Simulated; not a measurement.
# BiAgNa2Cl6, r2SCAN: a self-consistent calculation at fixed positions

Program: an electronic-structure code (development build), plane waves with its own PAW datasets. The cell is a known structure type with other elements put in, then strained and with its atoms displaced. It was generated, and needn't be a real material.

## Input

Lengths are in Å, energies in eV and positions fractional. Keys for the starting density, mixing and convergence are left out.

```yaml
crystal:
  lattice:
    - [0.202431, 5.103084, 5.106776]
    - [5.504766, 0.153875, 5.155332]
    - [5.592266, 5.23914, 0.066376]
  atoms:
    - { symbol: Bi, position: [0.013838, 0.977397, 0.027127] }
    - { symbol: Ag, position: [0.531402, 0.476348, 0.502621] }
    - { symbol: Na, position: [0.818508, 0.705969, 0.740054] }
    - { symbol: Na, position: [0.199474, 0.28508, 0.278842] }
    - { symbol: Cl, position: [0.795522, 0.709496, 0.278657] }
    - { symbol: Cl, position: [0.228583, 0.245167, 0.745916] }
    - { symbol: Cl, position: [0.242749, 0.780375, 0.741072] }
    - { symbol: Cl, position: [0.756515, 0.265068, 0.228076] }
    - { symbol: Cl, position: [0.739707, 0.247025, 0.759885] }
    - { symbol: Cl, position: [0.239107, 0.759336, 0.238271] }
kpoints:
  mp_grid: { grid: [3, 3, 3], shift: [0.0, 0.0, 0.0] }
magnetization:
  spin_polarized: false
scf:
  occupations: { method: fermi_dirac }
  lower_state_search: "off"
hamiltonian:
  pseudopotentials: { kind: paw }
  xc: r2scan
basis:
  ecutwfc: 500
```

## Result

- Free energy: -29504.4342 eV per cell, -2950.4434 eV per atom (its zero depends on the PAW datasets)
- Energy extrapolated to zero smearing: -29504.4342 eV per cell
- Valence electrons: 94
- k-points at the start of the run: 14
- Spin: not polarised

Electrons near each atom are the smooth valence density's integral over a sphere (radii in Å: Bi 1.40, Ag 1.40, Na 1.40, Cl 1.28). The spheres may overlap, only waves up to 11 Å⁻¹ are summed, and the values aren't ionic charges.

| Atom | Electrons |
|---|---|
| Bi 1 | 12.95 |
| Ag 2 | 18.00 |
| Na 3 | 8.03 |
| Na 4 | 8.04 |
| Cl 5 | 6.32 |
| Cl 6 | 6.29 |
| Cl 7 | 6.22 |
| Cl 8 | 6.24 |
| Cl 9 | 6.30 |
| Cl 10 | 6.41 |

Long-wave Fourier components of the smooth valence density, as its integral over the cell times exp(-iG·r), in electrons:

| h k l | d, Å | Re | Im |
|---|---|---|---|
| 1 1 1 | 6.167 | -1.41 | -0.18 |
| 0 0 1 | 6.066 | -6.71 | -1.36 |
| 0 1 0 | 5.936 | -8.84 | -1.32 |
| 1 0 0 | 5.866 | 4.40 | 1.85 |
| 0 1 1 | 5.440 | 25.2 | 3.42 |
| 1 1 0 | 5.097 | 23.6 | -1.53 |
| 1 0 1 | 5.088 | 22.8 | -5.91 |
| 1 1 2 | 3.822 | 28.0 | -7.81 |
| 1 2 1 | 3.760 | 28.7 | 1.43 |
| 1 0 -1 | 3.680 | 26.9 | -0.33 |
| 1 -1 0 | 3.618 | 24.3 | -11.7 |
| 2 1 1 | 3.606 | 27.6 | -8.11 |
| 0 1 -1 | 3.596 | 27.9 | 2.65 |
| 1 2 2 | 3.313 | -8.97 | -1.34 |

This state isn't known to be the ground state.
